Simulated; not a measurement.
# Ni4W, a composed functional: a self-consistent calculation at fixed positions

Program: an electronic-structure code (development build), plane waves with its own PAW datasets. The cell is strained, with displaced atoms. It was generated, and needn't be a real material.

## Input

Lengths are in Å, energies in eV and positions fractional. Keys for the starting density, mixing and convergence are left out.

```yaml
crystal:
  lattice:
    - [-0.045164, 0.081612, 3.548625]
    - [2.852354, -2.912952, 1.672085]
    - [2.824826, 2.84026, -1.744922]
  atoms:
    - { symbol: Ni, position: [0.421554, 0.791699, 0.624197] }
    - { symbol: Ni, position: [0.206026, 0.398148, 0.783411] }
    - { symbol: Ni, position: [0.594991, 0.206883, 0.386679] }
    - { symbol: Ni, position: [0.808985, 0.603163, 0.190184] }
    - { symbol: W, position: [0.984836, 0.013955, 0.994406] }
kpoints:
  mp_grid: { grid: [6, 5, 5], shift: [0.0, 0.0, 0.5] }
magnetization:
  spin_polarized: false
scf:
  occupations: { method: fermi_dirac }
  lower_state_search: "off"
hamiltonian:
  pseudopotentials: { kind: paw }
  xc: { exchange: r2scan, correlation: pbe }
basis:
  ecutwfc: 500
```

## Result

- Free energy: -33773.8958 eV per cell, -6754.7792 eV per atom (its zero depends on the PAW datasets)
- Energy extrapolated to zero smearing: -33773.8233 eV per cell
- Valence electrons: 86
- k-points at the start of the run: 76
- Spin: not polarised

Electrons near each atom are the smooth valence density's integral over a sphere (radii in Å: Ni 1.38, W 1.40). The spheres may overlap, only waves up to 11 Å⁻¹ are summed, and the values aren't ionic charges.

| Atom | Electrons |
|---|---|
| Ni 1 | 18.09 |
| Ni 2 | 18.11 |
| Ni 3 | 18.10 |
| Ni 4 | 18.09 |
| W 5 | 12.63 |

Long-wave Fourier components of the smooth valence density, as the integral over the cell of the density times exp(-iG·r), in electrons:

| h k l | d, Å | Re | Im |
|---|---|---|---|
| 0 1 0 | 4.117 | -6.82 | -0.72 |
| 0 0 1 | 4.017 | -4.07 | 1.84 |
| 1 0 0 | 3.091 | -7.36 | 1.55 |
| 1 0 -1 | 3.041 | -7.27 | 3.23 |
| 1 1 0 | 2.974 | -7.71 | 0.86 |
| 1 1 -1 | 2.970 | -7.81 | -1.00 |
| 0 1 -1 | 2.914 | -2.23 | 1.49 |
| 0 1 1 | 2.837 | -6.64 | 1.04 |
| 1 -1 0 | 2.160 | -4.68 | 1.44 |
| 1 -1 -1 | 2.127 | 48.1 | -2.62 |
| 1 0 1 | 2.108 | 47.3 | -0.51 |
| 1 0 -2 | 2.060 | -2.78 | 3.86 |
| 0 2 0 | 2.058 | -8.45 | -0.93 |
| 1 2 -1 | 2.056 | -4.55 | -1.31 |

This state isn't known to be the ground state. Spin polarisation was switched off, and a magnetic state may lie much lower.
